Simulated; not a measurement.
# AlS, PBE: a self-consistent calculation at fixed positions

Program: an electronic-structure code (development build), plane waves with its own PAW datasets. The system is an isolated atom, molecule or cluster in a periodic box.

## Input

Lengths are in Å, energies in eV and positions fractional. Keys for the starting density, mixing and convergence are left out.

```yaml
crystal:
  lattice:
    - [7.939831, 0.0, 0.0]
    - [0.0, 11.095915, 0.0]
    - [0.0, 0.0, 6.206001]
  atoms:
    - { symbol: Al, position: [0.876961, 0.193092, 0.421591] }
    - { symbol: S, position: [0.674721, 0.967032, 0.473893] }
kpoints:
  mp_grid: { grid: [1, 1, 1], shift: [0.0, 0.0, 0.0] }
magnetization:
  spin_polarized: false
scf:
  occupations: { method: fermi_dirac }
  lower_state_search: "off"
hamiltonian:
  pseudopotentials: { kind: paw }
  xc: pbe
basis:
  ecutwfc: 420
```

## Result

- Free energy: -1435.6522 eV per cell, -717.8261 eV per atom (its zero depends on the PAW datasets)
- Energy extrapolated to zero smearing: -1435.5331 eV per cell
- Valence electrons: 9
- k-points at the start of the run: 1
- Spin: not polarised

Electrons near each atom are the smooth valence density's integral over a sphere (radii in Å: Al 1.40, S 1.32). The spheres may overlap, only waves up to 11 Å⁻¹ are summed, and the values aren't ionic charges.

| Atom | Electrons |
|---|---|
| Al 1 | 1.46 |
| S 2 | 4.88 |

Long-wave Fourier components of the smooth valence density, as its integral over the cell times exp(-iG·r), in electrons:

| h k l | d, Å | Re | Im |
|---|---|---|---|
| 0 1 0 | 11.096 | 6.59 | -0.96 |
| 1 0 0 | 7.940 | -1.03 | 6.38 |
| 1 1 0 | 6.457 | -1.68 | 3.28 |
| 1 -1 0 | 6.457 | -2.14 | 6.70 |
| 0 0 1 | 6.206 | -6.64 | -1.69 |
| 0 2 0 | 5.548 | 3.24 | 0.93 |
| 0 1 1 | 5.416 | -5.65 | -0.64 |
| 0 1 -1 | 5.416 | -4.54 | 1.38 |
| 1 0 1 | 4.890 | 2.21 | -4.98 |
| 1 0 -1 | 4.890 | -0.03 | -4.65 |
| 1 2 0 | 4.548 | -3.38 | 1.66 |
| 1 -2 0 | 4.548 | -1.59 | 4.08 |
| 1 1 1 | 4.474 | 1.87 | -2.84 |
| 1 1 -1 | 4.474 | 1.34 | -2.69 |

This state isn't known to be the ground state.
